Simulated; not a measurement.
# BiSb, PBEsol with spin-orbit coupling: a self-consistent calculation at fixed positions

Program: an electronic-structure code (development build), plane waves with its own PAW datasets. The cell is a known structure type with other elements put in, at an estimated volume. It was generated, and needn't be a real material.

## Input

Lengths are in Å, energies in eV and positions fractional. Keys for the starting density, mixing and convergence are left out.

```yaml
crystal:
  lattice:
    - [3.929093, 0.0, 0.0]
    - [0.0, 3.929093, 0.0]
    - [0.0, 0.0, 3.929093]
  atoms:
    - { symbol: Bi, position: [0.0, 0.0, 0.0] }
    - { symbol: Sb, position: [0.5, 0.5, 0.5] }
kpoints:
  mp_grid: { grid: [5, 5, 5], shift: [0.5, 0.5, 0.5] }
magnetization:
  noncollinear: true
  spin_orbit: true
scf:
  occupations: { method: cold, width: 0.2272 }
hamiltonian:
  pseudopotentials: { kind: paw_fr }
  xc: pbesol
basis:
  ecutwfc: 420
```

## Result

- Free energy: -18692.8698 eV per cell, -9346.4349 eV per atom (its zero depends on the PAW datasets)
- Energy extrapolated to zero smearing: -18692.8524 eV per cell
- Valence electrons: 30
- k-points at the start of the run: 10
- Spin: spinor wavefunctions, with every site's spin moment under 0.01 μB

Electrons near each atom are the smooth valence density's integral over a sphere (radii in Å: Bi 1.40, Sb 1.40). The spheres may overlap, only waves up to 11 Å⁻¹ are summed, and the values aren't ionic charges.

| Atom | Electrons |
|---|---|
| Bi 1 | 12.75 |
| Sb 2 | 12.93 |

Long-wave Fourier components of the smooth valence density, as its integral over the cell times exp(-iG·r), in electrons:

| h k l | d, Å | Re | Im |
|---|---|---|---|
| 0 0 1 | 3.929 | -0.68 | 0.00 |
| 0 1 0 | 3.929 | -0.68 | 0.00 |
| 1 0 0 | 3.929 | -0.68 | 0.00 |
| 0 1 1 | 2.778 | 15.5 | 0.00 |
| 0 1 -1 | 2.778 | 15.5 | 0.00 |
| 1 0 1 | 2.778 | 15.5 | 0.00 |
| 1 0 -1 | 2.778 | 15.5 | 0.00 |
| 1 1 0 | 2.778 | 15.5 | 0.00 |
| 1 -1 0 | 2.778 | 15.5 | 0.00 |
| 1 1 1 | 2.268 | -1.28 | 0.00 |
| 1 1 -1 | 2.268 | -1.28 | 0.00 |
| 1 -1 1 | 2.268 | -1.28 | 0.00 |
| 1 -1 -1 | 2.268 | -1.28 | 0.00 |
| 0 0 2 | 1.964 | 9.93 | 0.00 |

This state isn't known to be the ground state.
